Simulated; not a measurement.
# Ga4CaBaO8, RPBE: a self-consistent calculation at fixed positions

Program: an electronic-structure code (development build), plane waves with its own PAW datasets. The cell is strained, with displaced atoms. It was generated, and needn't be a real material.

## Input

Lengths are in Å, energies in eV and positions fractional. Keys for the starting density, mixing and convergence are left out.

```yaml
crystal:
  lattice:
    - [0.036093, 0.025524, 5.210727]
    - [4.154688, -4.636293, 2.611453]
    - [4.150112, 4.664542, -2.553732]
  atoms:
    - { symbol: Ga, position: [0.638133, 0.124655, 0.474749] }
    - { symbol: Ga, position: [0.298637, 0.872458, 0.536431] }
    - { symbol: Ga, position: [0.62256, 0.535102, 0.875208] }
    - { symbol: Ga, position: [0.290453, 0.464383, 0.12536] }
    - { symbol: Ca, position: [0.928319, 0.500522, 0.501134] }
    - { symbol: Ba, position: [0.992482, 0.002085, 0.989871] }
    - { symbol: O, position: [0.276952, 0.122248, 0.460468] }
    - { symbol: O, position: [0.937234, 0.875983, 0.532035] }
    - { symbol: O, position: [0.279086, 0.531955, 0.867053] }
    - { symbol: O, position: [0.923706, 0.477271, 0.124724] }
    - { symbol: O, position: [0.421609, 0.671994, 0.330966] }
    - { symbol: O, position: [0.757444, 0.329977, 0.676195] }
    - { symbol: O, position: [0.576796, 0.187677, 0.1936] }
    - { symbol: O, position: [0.583575, 0.819045, 0.828833] }
kpoints:
  mp_grid: { grid: [4, 3, 3], shift: [0.5, 0.5, 0.0] }
magnetization:
  spin_polarized: false
scf:
  occupations: { method: fermi_dirac }
  lower_state_search: "off"
hamiltonian:
  pseudopotentials: { kind: paw }
  xc: rpbe
basis:
  ecutwfc: 420
```

## Result

- Free energy: -27498.8146 eV per cell, -1964.2010 eV per atom (its zero depends on the PAW datasets)
- Energy extrapolated to zero smearing: -27498.8146 eV per cell
- Valence electrons: 120
- k-points at the start of the run: 18
- Spin: not polarised

Electrons near each atom are the smooth valence density's integral over a sphere (radii in Å: Ga 1.40, Ca 1.40, Ba 1.40, O 0.95). The spheres may overlap, only waves up to 11 Å⁻¹ are summed, and the values aren't ionic charges.

| Atom | Electrons |
|---|---|
| Ga 1 | 13.39 |
| Ga 2 | 13.24 |
| Ga 3 | 13.53 |
| Ga 4 | 13.07 |
| Ca 5 | 8.43 |
| Ba 6 | 7.34 |
| O 7 | 5.75 |
| O 8 | 5.77 |
| O 9 | 5.77 |
| O 10 | 5.74 |
| O 11 | 5.78 |
| O 12 | 5.80 |
| O 13 | 5.69 |
| O 14 | 5.66 |

Long-wave Fourier components of the smooth valence density, as the integral over the cell of the density times exp(-iG·r), in electrons:

| h k l | d, Å | Re | Im |
|---|---|---|---|
| 0 0 1 | 6.223 | -11.1 | 1.00 |
| 0 1 0 | 6.181 | -11.1 | 0.35 |
| 0 1 -1 | 4.663 | -16.9 | -0.11 |
| 1 0 0 | 4.567 | -14.0 | 0.63 |
| 1 1 -1 | 4.530 | -12.3 | -1.45 |
| 1 1 0 | 4.441 | 11.7 | 0.04 |
| 1 0 -1 | 4.386 | 10.8 | 0.05 |
| 0 1 1 | 4.152 | -36.1 | 0.77 |
| 1 0 1 | 3.235 | -12.4 | -1.33 |
| 1 -1 0 | 3.202 | -11.8 | -0.60 |
| 1 2 -1 | 3.197 | -12.7 | -1.02 |
| 1 1 -2 | 3.188 | -13.4 | -2.53 |
| 0 0 2 | 3.111 | 22.7 | 0.66 |
| 1 1 1 | 3.096 | 17.7 | 10.8 |

This state isn't known to be the ground state.
